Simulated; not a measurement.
# Ag2S4Fe2, r2SCAN: a self-consistent calculation at fixed positions

Program: an electronic-structure code (development build), plane waves with its own PAW datasets. The cell is strained, with displaced atoms. It was generated, and needn't be a real material.

## Input

Lengths are in Å, energies in eV and positions fractional. Keys for the starting density, mixing and convergence are left out.

```yaml
crystal:
  lattice:
    - [-0.005822, 5.771337, 0.037251]
    - [5.809967, -0.005822, 0.023392]
    - [2.880788, 2.848863, -5.236264]
  atoms:
    - { symbol: Ag, position: [0.999385, 0.995957, 0.98956] }
    - { symbol: Ag, position: [0.741435, 0.259891, 0.487438] }
    - { symbol: S, position: [0.384249, 0.421758, 0.739585] }
    - { symbol: S, position: [0.588504, 0.134931, 0.25202] }
    - { symbol: S, position: [0.873708, 0.83203, 0.750756] }
    - { symbol: S, position: [0.158585, 0.614794, 0.254288] }
    - { symbol: Fe, position: [0.499402, 0.49536, 0.992272] }
    - { symbol: Fe, position: [0.240848, 0.747707, 0.507719] }
kpoints:
  mp_grid: { grid: [4, 4, 4], shift: [0.5, 0.5, 0.5] }
magnetization:
  spin_polarized: true
scf:
  occupations: { method: gaussian, width: 0.0466 }
hamiltonian:
  pseudopotentials: { kind: paw }
  xc: r2scan
basis:
  ecutwfc: 500
```

## Result

- Free energy: -27806.1854 eV per cell, -3475.7732 eV per atom (its zero depends on the PAW datasets)
- Energy extrapolated to zero smearing: -27806.1854 eV per cell
- Valence electrons: 94
- k-points at the start of the run: 32
- Spin: collinear
- Total spin moment of the cell: about 0.0 μB

Electrons near each atom are the smooth valence density's integral over a sphere (radii in Å: Ag 1.40, S 1.32, Fe 1.40). The spheres may overlap, only waves up to 11 Å⁻¹ are summed, and the values aren't ionic charges. The spin moments are the program's own, from other spheres that don't overlap.

| Atom | Electrons | Spin moment, μB |
|---|---|---|
| Ag 1 | 17.97 | 0.00 |
| Ag 2 | 18.04 | 0.00 |
| S 3 | 5.45 | -0.01 |
| S 4 | 5.41 | -0.01 |
| S 5 | 5.43 | 0.01 |
| S 6 | 5.38 | 0.01 |
| Fe 7 | 15.43 | -3.48 |
| Fe 8 | 15.36 | 3.51 |

Long-wave Fourier components of the smooth valence density, as its integral over the cell times exp(-iG·r), in electrons:

| h k l | d, Å | Re | Im |
|---|---|---|---|
| 0 0 1 | 5.266 | -0.44 | 1.11 |
| 0 1 0 | 5.105 | -0.97 | -0.97 |
| 1 0 0 | 5.089 | 0.75 | 1.23 |
| 0 1 1 | 5.070 | -0.25 | 1.60 |
| 1 0 1 | 5.034 | 3.00 | -0.39 |
| 1 -1 0 | 4.099 | 0.19 | -3.12 |
| 1 1 1 | 4.090 | 0.15 | 1.09 |
| 1 1 0 | 3.254 | 50.2 | 13.1 |
| 1 -1 -1 | 3.240 | 49.7 | -12.0 |
| 1 -1 1 | 3.229 | 49.6 | 14.7 |
| 1 1 2 | 3.207 | 49.2 | -6.11 |
| 1 0 -1 | 3.017 | 0.99 | -2.32 |
| 0 1 -1 | 3.016 | 5.45 | 1.90 |
| 0 1 2 | 2.994 | 4.54 | -1.44 |

This state isn't known to be the ground state.
